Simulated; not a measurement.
# IrLiGa2, PBE: a self-consistent calculation at fixed positions

Program: an electronic-structure code (development build), plane waves with its own PAW datasets. The cell is strained, with displaced atoms. It was generated, and needn't be a real material.

## Input

Lengths are in Å, energies in eV and positions fractional. Keys for the starting density, mixing and convergence are left out.

```yaml
crystal:
  lattice:
    - [-0.010799, 3.03113, 3.12452]
    - [3.088171, 0.018342, 3.095378]
    - [3.120162, 3.033979, -0.013649]
  atoms:
    - { symbol: Ir, position: [0.985983, 0.986151, 0.007377] }
    - { symbol: Li, position: [0.492051, 0.501101, 0.507205] }
    - { symbol: Ga, position: [0.221273, 0.272253, 0.251395] }
    - { symbol: Ga, position: [0.748037, 0.750447, 0.74126] }
kpoints:
  mp_grid: { grid: [5, 5, 5], shift: [0.0, 0.5, 0.0] }
magnetization:
  spin_polarized: false
scf:
  occupations: { method: fermi_dirac }
  lower_state_search: "off"
hamiltonian:
  pseudopotentials: { kind: paw }
  xc: pbe
basis:
  ecutwfc: 420
```

## Result

- Free energy: -19707.9206 eV per cell, -4926.9802 eV per atom (its zero depends on the PAW datasets)
- Energy extrapolated to zero smearing: -19707.8925 eV per cell
- Valence electrons: 46
- k-points at the start of the run: 63
- Spin: not polarised

Electrons near each atom are the smooth valence density's integral over a sphere (radii in Å: Ir 1.40, Li 1.40, Ga 1.40). The spheres may overlap, only waves up to 11 Å⁻¹ are summed, and the values aren't ionic charges.

| Atom | Electrons |
|---|---|
| Ir 1 | 16.01 |
| Li 2 | 2.96 |
| Ga 3 | 12.15 |
| Ga 4 | 12.13 |

Long-wave Fourier components of the smooth valence density, as its integral over the cell times exp(-iG·r), in electrons:

| h k l | d, Å | Re | Im |
|---|---|---|---|
| 0 0 1 | 3.577 | 8.92 | -0.47 |
| 1 0 0 | 3.573 | 11.2 | 1.08 |
| 1 1 1 | 3.557 | 9.74 | 1.52 |
| 0 1 0 | 3.529 | 8.06 | 1.13 |
| 1 1 0 | 3.116 | -6.40 | 1.44 |
| 0 1 1 | 3.109 | -6.14 | 1.22 |
| 1 0 1 | 3.023 | -6.14 | -1.75 |
| 1 0 -1 | 2.216 | 23.0 | 2.13 |
| 1 2 1 | 2.186 | 22.7 | 1.04 |
| 2 1 1 | 2.176 | 22.5 | 3.59 |
| 1 1 2 | 2.175 | 22.7 | 1.51 |
| 0 1 -1 | 2.164 | 22.5 | -0.47 |
| 1 -1 0 | 2.160 | 22.2 | 2.52 |
| 2 1 0 | 1.882 | 2.08 | 1.03 |

This state isn't known to be the ground state.
